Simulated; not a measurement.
# O8Ag2La2Ti2, PBE: a self-consistent calculation at fixed positions

Program: an electronic-structure code (development build), plane waves with its own PAW datasets. The cell is disordered. It was generated, and needn't be a real material.

## Input

Lengths are in Å, energies in eV and positions fractional. Keys for the starting density, mixing and convergence are left out.

```yaml
crystal:
  lattice:
    - [5.186503, 0.15719, 0.460021]
    - [0.568919, 6.777056, -1.370482]
    - [0.915747, 0.116601, 6.07548]
  atoms:
    - { symbol: O, position: [0.121246, 0.555075, 0.718307] }
    - { symbol: O, position: [0.047505, 0.004516, 0.018134] }
    - { symbol: O, position: [0.289852, 0.143197, 0.083952] }
    - { symbol: O, position: [0.177855, 0.347949, 0.509138] }
    - { symbol: Ag, position: [0.379856, 0.77546, 0.806033] }
    - { symbol: Ag, position: [0.832635, 0.761164, 0.469571] }
    - { symbol: La, position: [0.660787, 0.352176, 0.579926] }
    - { symbol: La, position: [0.36924, 0.514941, 0.16938] }
    - { symbol: Ti, position: [0.188037, 0.029008, 0.563791] }
    - { symbol: Ti, position: [0.617714, 0.92197, 0.145943] }
    - { symbol: O, position: [0.250345, 0.256253, 0.86042] }
    - { symbol: O, position: [0.882771, 0.495518, 0.125969] }
    - { symbol: O, position: [0.835112, 0.146469, 0.909984] }
    - { symbol: O, position: [0.937941, 0.0343, 0.308911] }
kpoints:
  mp_grid: { grid: [4, 3, 3], shift: [0.5, 0.5, 0.0] }
magnetization:
  spin_polarized: false
scf:
  occupations: { method: fermi_dirac }
  lower_state_search: "off"
hamiltonian:
  pseudopotentials: { kind: paw }
  xc: pbe
basis:
  ecutwfc: 420
```

## Result

- Free energy: -37206.3544 eV per cell, -2657.5967 eV per atom (its zero depends on the PAW datasets)
- Energy extrapolated to zero smearing: -37206.1722 eV per cell
- Valence electrons: 132
- k-points at the start of the run: 18
- Spin: not polarised

Electrons near each atom are the smooth valence density's integral over a sphere (radii in Å: O 0.95, Ag 1.40, La 1.40, Ti 1.40). The spheres may overlap, only waves up to 11 Å⁻¹ are summed, and the values aren't ionic charges.

| Atom | Electrons |
|---|---|
| O 1 | 5.40 |
| O 2 | 5.45 |
| O 3 | 5.43 |
| O 4 | 5.52 |
| Ag 5 | 18.22 |
| Ag 6 | 18.06 |
| La 7 | 8.14 |
| La 8 | 8.17 |
| Ti 9 | 10.64 |
| Ti 10 | 10.61 |
| O 11 | 5.45 |
| O 12 | 5.42 |
| O 13 | 5.41 |
| O 14 | 5.55 |

Long-wave Fourier components of the smooth valence density, as its integral over the cell times exp(-iG·r), in electrons:

| h k l | d, Å | Re | Im |
|---|---|---|---|
| 0 1 0 | 6.777 | 13.4 | 12.6 |
| 0 0 1 | 5.859 | -3.27 | 5.76 |
| 1 0 0 | 5.013 | 5.72 | -8.92 |
| 0 1 -1 | 4.928 | 8.21 | -3.64 |
| 1 0 1 | 4.408 | 7.08 | -15.7 |
| 1 1 0 | 4.327 | -6.31 | -7.40 |
| 0 1 1 | 4.061 | 2.22 | -11.0 |
| 1 -1 0 | 3.788 | 13.3 | 8.30 |
| 1 -1 1 | 3.736 | -17.0 | 0.86 |
| 1 1 1 | 3.656 | 20.7 | 4.08 |
| 1 0 -1 | 3.403 | -31.4 | -3.53 |
| 0 2 0 | 3.389 | -2.79 | 4.38 |
| 1 1 -1 | 3.328 | -4.25 | -19.2 |
| 0 2 -1 | 3.215 | 9.27 | 13.8 |

This state isn't known to be the ground state.
